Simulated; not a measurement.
# Ba2Br2F2, r2SCAN: a self-consistent calculation at fixed positions

Program: an electronic-structure code (development build), plane waves with its own PAW datasets. The cell matches entry 9011174 of the Crystallography Open Database, at 0.982 times its volume per atom.

## Input

Lengths are in Å, energies in eV and positions fractional. Keys for the starting density, mixing and convergence are left out.

```yaml
crystal:
  lattice:
    - [4.480117, 0.0, 0.0]
    - [0.0, 4.480117, 0.0]
    - [0.0, 0.0, 7.394976]
  atoms:
    - { symbol: Ba, position: [0.25, 0.25, 0.1911] }
    - { symbol: Ba, position: [0.75, 0.75, 0.8089] }
    - { symbol: Br, position: [0.25, 0.25, 0.6497] }
    - { symbol: Br, position: [0.75, 0.75, 0.3503] }
    - { symbol: F, position: [0.75, 0.25, 0.0] }
    - { symbol: F, position: [0.25, 0.75, 0.0] }
kpoints:
  mp_grid: { grid: [4, 4, 3], shift: [0.5, 0.5, 0.5] }
magnetization:
  spin_polarized: false
scf:
  occupations: { method: cold, width: 0.0266 }
  lower_state_search: "off"
hamiltonian:
  pseudopotentials: { kind: paw }
  xc: r2scan
basis:
  ecutwfc: 500
```

## Result

- Free energy: -19148.9765 eV per cell, -3191.4961 eV per atom (its zero depends on the PAW datasets)
- Energy extrapolated to zero smearing: -19148.9765 eV per cell
- Valence electrons: 48
- k-points at the start of the run: 6
- Spin: not polarised

Electrons near each atom are the smooth valence density's integral over a sphere (radii in Å: Ba 1.40, Br 1.40, F 0.96). The spheres may overlap, only waves up to 11 Å⁻¹ are summed, and the values aren't ionic charges.

| Atom | Electrons |
|---|---|
| Ba 1 | 7.34 |
| Ba 2 | 7.34 |
| Br 3 | 6.15 |
| Br 4 | 6.15 |
| F 5 | 6.74 |
| F 6 | 6.74 |

Long-wave Fourier components of the smooth valence density, as its integral over the cell times exp(-iG·r), in electrons:

| h k l | d, Å | Re | Im |
|---|---|---|---|
| 0 0 1 | 7.395 | 12.2 | 0.00 |
| 0 1 1 | 3.832 | -2.44 | 0.00 |
| 0 1 -1 | 3.832 | 2.44 | 0.00 |
| 1 0 1 | 3.832 | -2.44 | 0.00 |
| 1 0 -1 | 3.832 | 2.44 | 0.00 |
| 0 0 2 | 3.697 | 2.75 | 0.00 |
| 1 1 0 | 3.168 | -2.54 | 0.00 |
| 1 -1 0 | 3.168 | 2.54 | 0.00 |
| 1 1 1 | 2.912 | 11.8 | 0.00 |
| 1 1 -1 | 2.912 | 11.8 | 0.00 |
| 1 -1 1 | 2.912 | -11.8 | 0.00 |
| 1 -1 -1 | 2.912 | -11.8 | 0.00 |
| 0 1 2 | 2.852 | -9.20 | 0.00 |
| 0 1 -2 | 2.852 | 9.20 | 0.00 |

This state isn't known to be the ground state.
